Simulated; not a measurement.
# K2Zn2Sb2, a composed functional: a self-consistent calculation at fixed positions

Program: an electronic-structure code (development build), plane waves with its own PAW datasets. The cell is a known structure type with other elements put in, at an estimated volume, with no exact symmetry. It was generated, and needn't be a real material.

## Input

Lengths are in Å, energies in eV and positions fractional. Keys for the starting density, mixing and convergence are left out.

```yaml
crystal:
  lattice:
    - [4.59927663, -0.0295589, -0.00356676]
    - [-2.32523734, 3.94549553, 0.03863033]
    - [-0.00824895, 0.0984025, 10.6958262]
  atoms:
    - { symbol: K, position: [0.996229, 0.009646, 0.007612] }
    - { symbol: K, position: [0.99528, 0.991258, 0.500207] }
    - { symbol: Zn, position: [0.301463, 0.647957, 0.747411] }
    - { symbol: Zn, position: [0.676299, 0.368095, 0.242838] }
    - { symbol: Sb, position: [0.346239, 0.67652, 0.254319] }
    - { symbol: Sb, position: [0.677462, 0.35138, 0.764558] }
kpoints:
  mp_grid: { grid: [5, 5, 2], shift: [0.5, 0.0, 0.5] }
magnetization:
  spin_polarized: false
scf:
  occupations: { method: fermi_dirac }
  lower_state_search: "off"
hamiltonian:
  pseudopotentials: { kind: paw }
  xc: { exchange: r2scan, correlation: pbe }
basis:
  ecutwfc: 500
```

## Result

- Free energy: -22735.6550 eV per cell, -3789.2758 eV per atom (its zero depends on the PAW datasets)
- Energy extrapolated to zero smearing: -22735.6549 eV per cell
- Valence electrons: 72
- k-points at the start of the run: 25
- Spin: not polarised

Electrons near each atom are the smooth valence density's integral over a sphere (radii in Å: K 1.40, Zn 1.40, Sb 1.40). The spheres may overlap, only waves up to 11 Å⁻¹ are summed, and the values aren't ionic charges.

| Atom | Electrons |
|---|---|
| K 1 | 7.84 |
| K 2 | 7.84 |
| Zn 3 | 11.20 |
| Zn 4 | 11.19 |
| Sb 5 | 13.21 |
| Sb 6 | 13.20 |

Long-wave Fourier components of the smooth valence density, as the integral over the cell of the density times exp(-iG·r), in electrons:

| h k l | d, Å | Re | Im |
|---|---|---|---|
| 0 0 1 | 10.694 | 1.25 | -0.42 |
| 0 0 2 | 5.347 | -31.6 | 0.97 |
| 1 -1 0 | 3.992 | -6.87 | -0.83 |
| 1 0 0 | 3.947 | -5.95 | 0.65 |
| 0 1 0 | 3.930 | -11.1 | 1.58 |
| 1 -1 -1 | 3.753 | -2.59 | 1.03 |
| 1 -1 1 | 3.727 | 1.75 | -2.96 |
| 1 0 1 | 3.713 | -1.24 | 3.86 |
| 0 1 1 | 3.711 | 2.78 | -3.23 |
| 1 0 -1 | 3.693 | 0.40 | -0.71 |
| 0 1 -1 | 3.667 | -3.98 | -1.04 |
| 0 0 3 | 3.565 | -2.74 | -0.53 |
| 1 -1 -2 | 3.215 | 26.9 | 2.38 |
| 0 1 2 | 3.195 | 31.8 | -2.65 |

This state isn't known to be the ground state.
